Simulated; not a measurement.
# Ga2B2Sr, PBE: a self-consistent calculation at fixed positions

Program: an electronic-structure code (development build), plane waves with its own PAW datasets. The cell is a known structure type with other elements put in, at an estimated volume. It was generated, and needn't be a real material.

## Input

Lengths are in Å, energies in eV and positions fractional. Keys for the starting density, mixing and convergence are left out.

```yaml
crystal:
  lattice:
    - [2.217995, 3.841677, 0.0]
    - [-2.217995, 3.841677, 0.0]
    - [0.0, 0.0, 4.744768]
  atoms:
    - { symbol: Ga, position: [0.3333, 0.3334, 0.4656] }
    - { symbol: Ga, position: [0.6667, 0.6666, 0.5344] }
    - { symbol: B, position: [0.3333, 0.3334, 0.1067] }
    - { symbol: B, position: [0.6667, 0.6666, 0.8933] }
    - { symbol: Sr, position: [0.0, 0.0, 0.0] }
kpoints:
  mp_grid: { grid: [5, 5, 4], shift: [0.0, 0.0, 0.5] }
magnetization:
  spin_polarized: false
scf:
  occupations: { method: fermi_dirac }
  lower_state_search: "off"
hamiltonian:
  pseudopotentials: { kind: paw }
  xc: pbe
basis:
  ecutwfc: 420
```

## Result

- Free energy: -11415.1124 eV per cell, -2283.0225 eV per atom (its zero depends on the PAW datasets)
- Energy extrapolated to zero smearing: -11415.0704 eV per cell
- Valence electrons: 42
- k-points at the start of the run: 30
- Spin: not polarised

Electrons near each atom are the smooth valence density's integral over a sphere (radii in Å: Ga 1.40, B 1.15, Sr 1.40). The spheres may overlap, only waves up to 11 Å⁻¹ are summed, and the values aren't ionic charges.

| Atom | Electrons |
|---|---|
| Ga 1 | 12.61 |
| Ga 2 | 12.61 |
| B 3 | 2.85 |
| B 4 | 2.85 |
| Sr 5 | 8.27 |

Long-wave Fourier components of the smooth valence density, as its integral over the cell times exp(-iG·r), in electrons:

| h k l | d, Å | Re | Im |
|---|---|---|---|
| 0 0 1 | 4.745 | -10.9 | 0.00 |
| 0 1 0 | 3.842 | -6.18 | 0.00 |
| 1 0 0 | 3.842 | -6.17 | 0.00 |
| 1 1 0 | 3.842 | -6.17 | 0.00 |
| 0 1 1 | 2.986 | 7.47 | 0.00 |
| 0 1 -1 | 2.986 | 17.3 | 0.00 |
| 1 0 1 | 2.986 | 7.46 | 0.00 |
| 1 0 -1 | 2.986 | 17.3 | 0.00 |
| 1 1 1 | 2.986 | 17.3 | 0.00 |
| 1 1 -1 | 2.986 | 7.46 | 0.00 |
| 0 0 2 | 2.372 | 17.7 | 0.00 |
| 1 2 0 | 2.218 | 19.1 | 0.00 |
| 1 -1 0 | 2.218 | 19.1 | 0.00 |
| 2 1 0 | 2.218 | 19.1 | 0.00 |

This state isn't known to be the ground state.
